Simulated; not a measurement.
# P2Ir2Sr, PBE: a self-consistent calculation at fixed positions

Program: an electronic-structure code (development build), plane waves with its own PAW datasets. The cell is a known structure type with other elements put in, at an estimated volume. It was generated, and needn't be a real material.

## Input

Lengths are in Å, energies in eV and positions fractional. Keys for the starting density, mixing and convergence are left out.

```yaml
crystal:
  lattice:
    - [0.0, 3.882982, 0.0]
    - [3.882982, 0.0, 0.0]
    - [1.941491, 1.941491, -6.185611]
  atoms:
    - { symbol: P, position: [0.3523, 0.3523, 0.2954] }
    - { symbol: P, position: [0.6477, 0.6477, 0.7046] }
    - { symbol: Ir, position: [0.75, 0.25, 0.5] }
    - { symbol: Ir, position: [0.25, 0.75, 0.5] }
    - { symbol: Sr, position: [0.0, 0.0, 0.0] }
kpoints:
  mp_grid: { grid: [5, 5, 3], shift: [0.5, 0.5, 0.5] }
magnetization:
  spin_polarized: false
scf:
  occupations: { method: fermi_dirac }
  lower_state_search: "off"
hamiltonian:
  pseudopotentials: { kind: paw }
  xc: pbe
basis:
  ecutwfc: 420
```

## Result

- Free energy: -28930.1338 eV per cell, -5786.0268 eV per atom (its zero depends on the PAW datasets)
- Energy extrapolated to zero smearing: -28930.1080 eV per cell
- Valence electrons: 54
- k-points at the start of the run: 24
- Spin: not polarised

Electrons near each atom are the smooth valence density's integral over a sphere (radii in Å: P 1.39, Ir 1.40, Sr 1.40). The spheres may overlap, only waves up to 11 Å⁻¹ are summed, and the values aren't ionic charges.

| Atom | Electrons |
|---|---|
| P 1 | 5.32 |
| P 2 | 5.32 |
| Ir 3 | 16.48 |
| Ir 4 | 16.48 |
| Sr 5 | 8.04 |

Long-wave Fourier components of the smooth valence density, as the integral over the cell of the density times exp(-iG·r), in electrons:

| h k l | d, Å | Re | Im |
|---|---|---|---|
| 0 0 1 | 6.186 | -23.9 | 0.00 |
| 0 1 0 | 3.705 | 2.61 | 0.00 |
| 0 1 1 | 3.705 | 2.61 | 0.00 |
| 1 0 0 | 3.705 | 2.61 | 0.00 |
| 1 0 1 | 3.705 | 2.61 | 0.00 |
| 0 0 2 | 3.093 | 21.9 | 0.00 |
| 0 1 2 | 2.827 | 7.07 | 0.00 |
| 0 1 -1 | 2.827 | 7.08 | 0.00 |
| 1 0 2 | 2.827 | 7.07 | 0.00 |
| 1 0 -1 | 2.827 | 7.08 | 0.00 |
| 1 1 1 | 2.746 | -11.2 | 0.00 |
| 1 -1 0 | 2.746 | -11.2 | 0.00 |
| 1 1 0 | 2.510 | 19.3 | 0.00 |
| 1 1 2 | 2.510 | 19.3 | 0.00 |

This state isn't known to be the ground state.
